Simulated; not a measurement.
# Bi4Na12, a composed functional: a self-consistent calculation at fixed positions

Program: an electronic-structure code (development build), plane waves with its own PAW datasets. The cell is a slab in vacuum. It was generated, and needn't be a real material.

## Input

Lengths are in Å, energies in eV and positions fractional. Keys for the starting density, mixing and convergence are left out.

```yaml
crystal:
  lattice:
    - [5.378566, 0.0, 0.0]
    - [-0.505735, -9.438628, 0.0]
    - [0.0, 0.0, 19.180215]
  atoms:
    - { symbol: Bi, position: [0.246508, 0.237219, 0.03929] }
    - { symbol: Bi, position: [0.749127, 0.266613, 0.293737] }
    - { symbol: Bi, position: [0.26589, 0.757326, 0.214689] }
    - { symbol: Bi, position: [0.747109, 0.760937, 0.459272] }
    - { symbol: Na, position: [0.759791, 0.255687, 0.12539] }
    - { symbol: Na, position: [0.236495, 0.268266, 0.370709] }
    - { symbol: Na, position: [0.745686, 0.747064, 0.126807] }
    - { symbol: Na, position: [0.222503, 0.7619, 0.375897] }
    - { symbol: Na, position: [0.236663, 0.594465, 0.04283] }
    - { symbol: Na, position: [0.753857, 0.587355, 0.293157] }
    - { symbol: Na, position: [0.217639, 0.095681, 0.209198] }
    - { symbol: Na, position: [0.717534, 0.113192, 0.455911] }
    - { symbol: Na, position: [0.226767, 0.908036, 0.036851] }
    - { symbol: Na, position: [0.743047, 0.921768, 0.28867] }
    - { symbol: Na, position: [0.241454, 0.424796, 0.20942] }
    - { symbol: Na, position: [0.739267, 0.432608, 0.451033] }
kpoints:
  mp_grid: { grid: [4, 2, 1], shift: [0.0, 0.0, 0.0] }
magnetization:
  spin_polarized: false
scf:
  occupations: { method: fermi_dirac }
  lower_state_search: "off"
hamiltonian:
  pseudopotentials: { kind: paw }
  xc: { exchange: { rpbe: 0.27, slater: 0.73 }, correlation: pbe }
basis:
  ecutwfc: 420
```

## Result

- Free energy: -65979.6710 eV per cell, -4123.7294 eV per atom (its zero depends on the PAW datasets)
- Energy extrapolated to zero smearing: -65979.5704 eV per cell
- Valence electrons: 168
- k-points at the start of the run: 6
- Spin: not polarised

Electrons near each atom are the smooth valence density's integral over a sphere (radii in Å: Bi 1.40, Na 1.40). The spheres may overlap, only waves up to 11 Å⁻¹ are summed, and the values aren't ionic charges.

| Atom | Electrons |
|---|---|
| Bi 1 | 12.81 |
| Bi 2 | 12.92 |
| Bi 3 | 12.90 |
| Bi 4 | 12.82 |
| Na 5 | 8.28 |
| Na 6 | 8.28 |
| Na 7 | 8.25 |
| Na 8 | 8.30 |
| Na 9 | 8.20 |
| Na 10 | 8.28 |
| Na 11 | 8.25 |
| Na 12 | 8.21 |
| Na 13 | 8.22 |
| Na 14 | 8.25 |
| Na 15 | 8.26 |
| Na 16 | 8.25 |

Long-wave Fourier components of the smooth valence density, as its integral over the cell times exp(-iG·r), in electrons:

| h k l | d, Å | Re | Im |
|---|---|---|---|
| 0 0 1 | 19.180 | -0.50 | -105 |
| 0 0 2 | 9.590 | -1.42 | 2.79 |
| 0 1 0 | 9.439 | -1.08 | 0.27 |
| 0 1 1 | 8.469 | 1.71 | -5.41 |
| 0 1 -1 | 8.469 | 2.12 | -9.23 |
| 0 1 2 | 6.727 | 2.85 | -1.13 |
| 0 1 -2 | 6.727 | 1.12 | 1.99 |
| 0 0 3 | 6.393 | 3.42 | -21.5 |
| 1 0 0 | 5.371 | 2.61 | 0.30 |
| 0 1 3 | 5.293 | -1.11 | -11.1 |
| 0 1 -3 | 5.293 | 0.71 | -12.6 |
| 1 0 1 | 5.172 | 4.09 | -46.9 |
| 1 0 -1 | 5.172 | 2.46 | -42.8 |
| 0 0 4 | 4.795 | 23.8 | -0.19 |

This state isn't known to be the ground state.
